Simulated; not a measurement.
# Li2Mn4O8, r2SCAN: a self-consistent calculation at fixed positions

Program: an electronic-structure code (development build), plane waves with its own PAW datasets. The cell matches entry 7204553 of the Crystallography Open Database, at 1.040 times its volume per atom.

## Input

Lengths are in Å, energies in eV and positions fractional. Keys for the starting density, mixing and convergence are left out.

```yaml
crystal:
  lattice:
    - [0.0, 4.17631532, 4.17631532]
    - [4.17631532, 0.0, 4.17631532]
    - [4.17631532, 4.17631532, 0.0]
  atoms:
    - { symbol: Li, position: [0.125, 0.125, 0.125] }
    - { symbol: Li, position: [0.875, 0.875, 0.875] }
    - { symbol: Mn, position: [0.5, 0.5, 0.5] }
    - { symbol: Mn, position: [0.0, 0.5, 0.5] }
    - { symbol: Mn, position: [0.5, 0.5, 0.0] }
    - { symbol: Mn, position: [0.5, 0.0, 0.5] }
    - { symbol: O, position: [0.26339, 0.26339, 0.26339] }
    - { symbol: O, position: [0.29017, 0.73661, 0.73661] }
    - { symbol: O, position: [0.26339, 0.26339, 0.70983] }
    - { symbol: O, position: [0.73661, 0.29017, 0.73661] }
    - { symbol: O, position: [0.70983, 0.26339, 0.26339] }
    - { symbol: O, position: [0.73661, 0.73661, 0.73661] }
    - { symbol: O, position: [0.26339, 0.70983, 0.26339] }
    - { symbol: O, position: [0.73661, 0.73661, 0.29017] }
kpoints:
  mp_grid: { grid: [4, 4, 4], shift: [0.0, 0.0, 0.0] }
magnetization:
  spin_polarized: false
scf:
  occupations: { method: fermi_dirac }
  lower_state_search: "off"
hamiltonian:
  pseudopotentials: { kind: paw }
  xc: r2scan
basis:
  ecutwfc: 500
```

## Result

- Free energy: -20575.7930 eV per cell, -1469.6995 eV per atom (its zero depends on the PAW datasets)
- Energy extrapolated to zero smearing: -20575.3617 eV per cell
- Valence electrons: 114
- k-points at the start of the run: 8
- Spin: not polarised

Electrons near each atom are the smooth valence density's integral over a sphere (radii in Å: Li 1.40, Mn 1.40, O 0.95). The spheres may overlap, only waves up to 11 Å⁻¹ are summed, and the values aren't ionic charges.

| Atom | Electrons |
|---|---|
| Li 1 | 3.30 |
| Li 2 | 3.30 |
| Mn 3 | 15.21 |
| Mn 4 | 15.21 |
| Mn 5 | 15.21 |
| Mn 6 | 15.21 |
| O 7 | 5.69 |
| O 8 | 5.69 |
| O 9 | 5.69 |
| O 10 | 5.69 |
| O 11 | 5.69 |
| O 12 | 5.69 |
| O 13 | 5.69 |
| O 14 | 5.69 |

Long-wave Fourier components of the smooth valence density, as its integral over the cell times exp(-iG·r), in electrons:

| h k l | d, Å | Re | Im |
|---|---|---|---|
| 0 0 1 | 4.822 | -27.3 | 0.00 |
| 0 1 0 | 4.822 | -27.3 | 0.00 |
| 1 0 0 | 4.822 | -27.3 | 0.00 |
| 1 1 1 | 4.822 | 27.3 | 0.00 |
| 0 1 -1 | 2.953 | 4.71 | 0.00 |
| 1 0 -1 | 2.953 | 4.71 | 0.00 |
| 1 1 2 | 2.953 | -4.71 | 0.00 |
| 1 2 1 | 2.953 | -4.71 | 0.00 |
| 1 -1 0 | 2.953 | 4.71 | 0.00 |
| 2 1 1 | 2.953 | -4.71 | 0.00 |
| 0 1 2 | 2.518 | -19.3 | 0.00 |
| 0 2 1 | 2.518 | -19.3 | 0.00 |
| 1 0 2 | 2.518 | -19.3 | 0.00 |
| 1 1 -1 | 2.518 | 19.3 | 0.00 |

This state isn't known to be the ground state.
